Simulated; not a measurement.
# Mg4Sb4Sr2, r2SCAN: a self-consistent calculation at fixed positions

Program: an electronic-structure code (development build), plane waves with its own PAW datasets. The cell is a slab in vacuum. It was generated, and needn't be a real material.

## Input

Lengths are in Å, energies in eV and positions fractional. Keys for the starting density, mixing and convergence are left out.

```yaml
crystal:
  lattice:
    - [9.380454, 0.0, 0.0]
    - [-1.275903, -4.602741, 0.0]
    - [0.0, 0.0, 16.307417]
  atoms:
    - { symbol: Mg, position: [0.561342, 0.018515, 0.160236] }
    - { symbol: Mg, position: [0.821155, 0.682521, 0.412859] }
    - { symbol: Mg, position: [0.704205, 0.629163, 0.031163] }
    - { symbol: Mg, position: [0.893263, 0.226869, 0.249994] }
    - { symbol: Sb, position: [0.83837, 0.180776, 0.110823] }
    - { symbol: Sb, position: [0.038211, 0.796739, 0.331523] }
    - { symbol: Sb, position: [0.358429, 0.39987, 0.127231] }
    - { symbol: Sb, position: [0.631454, 0.105305, 0.354866] }
    - { symbol: Sr, position: [0.162346, 0.869404, 0.126073] }
    - { symbol: Sr, position: [0.355238, 0.500688, 0.320773] }
kpoints:
  mp_grid: { grid: [2, 4, 1], shift: [0.0, 0.5, 0.0] }
magnetization:
  spin_polarized: false
scf:
  occupations: { method: fermi_dirac }
  lower_state_search: "off"
hamiltonian:
  pseudopotentials: { kind: paw }
  xc: r2scan
basis:
  ecutwfc: 500
```

## Result

- Free energy: -40814.8588 eV per cell, -4081.4859 eV per atom (its zero depends on the PAW datasets)
- Energy extrapolated to zero smearing: -40814.8283 eV per cell
- Valence electrons: 120
- k-points at the start of the run: 4
- Spin: not polarised

Electrons near each atom are the smooth valence density's integral over a sphere (radii in Å: Mg 1.40, Sb 1.40, Sr 1.40). The spheres may overlap, only waves up to 11 Å⁻¹ are summed, and the values aren't ionic charges.

| Atom | Electrons |
|---|---|
| Mg 1 | 8.83 |
| Mg 2 | 8.92 |
| Mg 3 | 8.63 |
| Mg 4 | 9.07 |
| Sb 5 | 13.35 |
| Sb 6 | 13.26 |
| Sb 7 | 13.30 |
| Sb 8 | 13.14 |
| Sr 9 | 8.08 |
| Sr 10 | 7.95 |

Long-wave Fourier components of the smooth valence density, as its integral over the cell times exp(-iG·r), in electrons:

| h k l | d, Å | Re | Im |
|---|---|---|---|
| 0 0 1 | 16.307 | 14.4 | -85.3 |
| 1 0 0 | 9.040 | 1.90 | 20.3 |
| 0 0 2 | 8.154 | -14.8 | -7.82 |
| 1 0 1 | 7.906 | 2.14 | -4.69 |
| 1 0 -1 | 7.906 | -15.0 | 0.82 |
| 1 0 2 | 6.055 | -12.6 | 17.6 |
| 1 0 -2 | 6.055 | 4.57 | 2.06 |
| 0 0 3 | 5.436 | 9.88 | -33.4 |
| 1 0 3 | 4.658 | 16.5 | 15.1 |
| 1 0 -3 | 4.658 | -4.57 | 5.18 |
| 1 -1 0 | 4.632 | -3.44 | 1.34 |
| 0 1 0 | 4.603 | 6.58 | -4.62 |
| 2 0 0 | 4.520 | -6.87 | 9.59 |
| 1 -1 1 | 4.456 | 10.0 | 19.2 |

This state isn't known to be the ground state.
